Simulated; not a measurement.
# F12Si2Ba2, RPBE: a self-consistent calculation at fixed positions

Program: an electronic-structure code (development build), plane waves with its own PAW datasets. The cell is a slab in vacuum. It was generated, and needn't be a real material.

## Input

Lengths are in Å, energies in eV and positions fractional. Keys for the starting density, mixing and convergence are left out.

```yaml
crystal:
  lattice:
    - [4.88069, 0.0, 0.0]
    - [-0.560978, 4.599112, 0.0]
    - [0.0, 0.0, 19.247039]
  atoms:
    - { symbol: F, position: [0.837567, 0.186899, 0.145268] }
    - { symbol: F, position: [0.560337, 0.013836, 0.394891] }
    - { symbol: F, position: [0.109103, 0.809256, 0.153151] }
    - { symbol: F, position: [0.913879, 0.664582, 0.393098] }
    - { symbol: F, position: [0.148437, 0.221106, 0.071566] }
    - { symbol: F, position: [0.962785, 0.027733, 0.317659] }
    - { symbol: F, position: [0.015991, 0.745835, 0.035604] }
    - { symbol: F, position: [0.814028, 0.601414, 0.272869] }
    - { symbol: F, position: [0.636944, 0.681198, 0.107481] }
    - { symbol: F, position: [0.461876, 0.536526, 0.341117] }
    - { symbol: F, position: [0.742942, 0.050824, 0.032221] }
    - { symbol: F, position: [0.495872, 0.927891, 0.26601] }
    - { symbol: Si, position: [0.912531, 0.961591, 0.096888] }
    - { symbol: Si, position: [0.718087, 0.776595, 0.331567] }
    - { symbol: Ba, position: [0.307547, 0.357807, 0.206078] }
    - { symbol: Ba, position: [0.081872, 0.17397, 0.460783] }
kpoints:
  mp_grid: { grid: [4, 4, 1], shift: [0.0, 0.5, 0.0] }
magnetization:
  spin_polarized: false
scf:
  occupations: { method: cold, width: 0.2113 }
  lower_state_search: "off"
hamiltonian:
  pseudopotentials: { kind: paw }
  xc: rpbe
basis:
  ecutwfc: 420
```

## Result

- Free energy: -22933.4445 eV per cell, -1433.3403 eV per atom (its zero depends on the PAW datasets)
- Energy extrapolated to zero smearing: -22933.4571 eV per cell
- Valence electrons: 112
- k-points at the start of the run: 8
- Spin: not polarised

Electrons near each atom are the smooth valence density's integral over a sphere (radii in Å: F 0.96, Si 1.40, Ba 1.40). The spheres may overlap, only waves up to 11 Å⁻¹ are summed, and the values aren't ionic charges.

| Atom | Electrons |
|---|---|
| F 1 | 6.96 |
| F 2 | 6.74 |
| F 3 | 6.85 |
| F 4 | 6.85 |
| F 5 | 6.82 |
| F 6 | 6.87 |
| F 7 | 6.70 |
| F 8 | 6.94 |
| F 9 | 6.78 |
| F 10 | 6.88 |
| F 11 | 6.78 |
| F 12 | 6.78 |
| Si 13 | 10.21 |
| Si 14 | 9.44 |
| Ba 15 | 7.35 |
| Ba 16 | 7.26 |

Long-wave Fourier components of the smooth valence density, as the integral over the cell of the density times exp(-iG·r), in electrons:

| h k l | d, Å | Re | Im |
|---|---|---|---|
| 0 0 1 | 19.247 | 9.22 | -73.4 |
| 0 0 2 | 9.623 | -3.61 | -3.44 |
| 0 0 3 | 6.416 | 11.3 | -26.0 |
| 1 0 0 | 4.845 | 14.0 | 12.7 |
| 0 0 4 | 4.812 | -10.9 | -15.2 |
| 1 0 1 | 4.698 | 16.8 | -1.33 |
| 1 0 -1 | 4.698 | 0.16 | 5.04 |
| 0 1 0 | 4.599 | 14.1 | 8.53 |
| 0 1 1 | 4.473 | 11.9 | -4.36 |
| 0 1 -1 | 4.473 | -4.48 | 6.33 |
| 1 0 2 | 4.327 | 8.46 | -9.43 |
| 1 0 -2 | 4.327 | 17.5 | 9.81 |
| 0 1 2 | 4.150 | 2.80 | -7.29 |
| 0 1 -2 | 4.150 | 13.1 | -4.00 |

This state isn't known to be the ground state.
